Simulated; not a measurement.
# Lu6Sb2Fe, r2SCAN: a self-consistent calculation at fixed positions

Program: an electronic-structure code (development build), plane waves with its own PAW datasets. The cell is strained, with displaced atoms. It was generated, and needn't be a real material.

## Input

Lengths are in Å, energies in eV and positions fractional. Keys for the starting density, mixing and convergence are left out.

```yaml
crystal:
  lattice:
    - [7.897886, -0.228658, 0.102975]
    - [-4.146967, 6.912858, -0.136003]
    - [0.053042, -0.050269, 3.81868]
  atoms:
    - { symbol: Lu, position: [0.605862, 0.001299, 0.505275] }
    - { symbol: Lu, position: [0.390533, 0.40405, 0.50329] }
    - { symbol: Lu, position: [0.981973, 0.604017, 0.561472] }
    - { symbol: Sb, position: [0.320268, 0.660796, 0.992255] }
    - { symbol: Sb, position: [0.678718, 0.360804, 0.049895] }
    - { symbol: Lu, position: [0.258248, 0.997528, 0.998335] }
    - { symbol: Lu, position: [0.779689, 0.744403, 0.019494] }
    - { symbol: Lu, position: [0.012769, 0.252596, 0.988767] }
    - { symbol: Fe, position: [0.027894, 0.998164, 0.540936] }
kpoints:
  mp_grid: { grid: [3, 3, 5], shift: [0.5, 0.0, 0.0] }
magnetization:
  spin_polarized: false
scf:
  occupations: { method: fermi_dirac }
  lower_state_search: "off"
hamiltonian:
  pseudopotentials: { kind: paw }
  xc: r2scan
basis:
  ecutwfc: 500
```

## Result

- Free energy: -105949.5507 eV per cell, -11772.1723 eV per atom (its zero depends on the PAW datasets)
- Energy extrapolated to zero smearing: -105949.4254 eV per cell
- Valence electrons: 196
- k-points at the start of the run: 23
- Spin: not polarised

Electrons near each atom are the smooth valence density's integral over a sphere (radii in Å: Lu 1.40, Sb 1.40, Fe 1.40). The spheres may overlap, only waves up to 11 Å⁻¹ are summed, and the values aren't ionic charges.

| Atom | Electrons |
|---|---|
| Lu 1 | 22.84 |
| Lu 2 | 22.94 |
| Lu 3 | 23.06 |
| Sb 4 | 13.43 |
| Sb 5 | 13.49 |
| Lu 6 | 23.08 |
| Lu 7 | 23.10 |
| Lu 8 | 22.99 |
| Fe 9 | 15.84 |

Long-wave Fourier components of the smooth valence density, as its integral over the cell times exp(-iG·r), in electrons:

| h k l | d, Å | Re | Im |
|---|---|---|---|
| 1 -1 0 | 6.996 | 12.5 | -8.78 |
| 0 1 0 | 6.788 | 6.92 | 2.37 |
| 1 0 0 | 6.655 | 16.3 | -2.68 |
| 1 -2 0 | 4.026 | -22.0 | 3.78 |
| 2 -1 0 | 3.943 | 3.24 | -11.1 |
| 1 1 0 | 3.831 | -14.6 | 1.40 |
| 0 0 1 | 3.817 | 9.38 | 8.16 |
| 2 -2 0 | 3.498 | 4.32 | -5.50 |
| 1 -1 1 | 3.402 | 5.56 | -6.14 |
| 0 2 0 | 3.394 | 17.6 | 0.13 |
| 0 1 -1 | 3.362 | 7.88 | 1.51 |
| 2 0 0 | 3.327 | 7.60 | 5.65 |
| 1 0 1 | 3.325 | 17.6 | 9.22 |
| 1 -1 -1 | 3.302 | 5.11 | 0.04 |

This state isn't known to be the ground state.
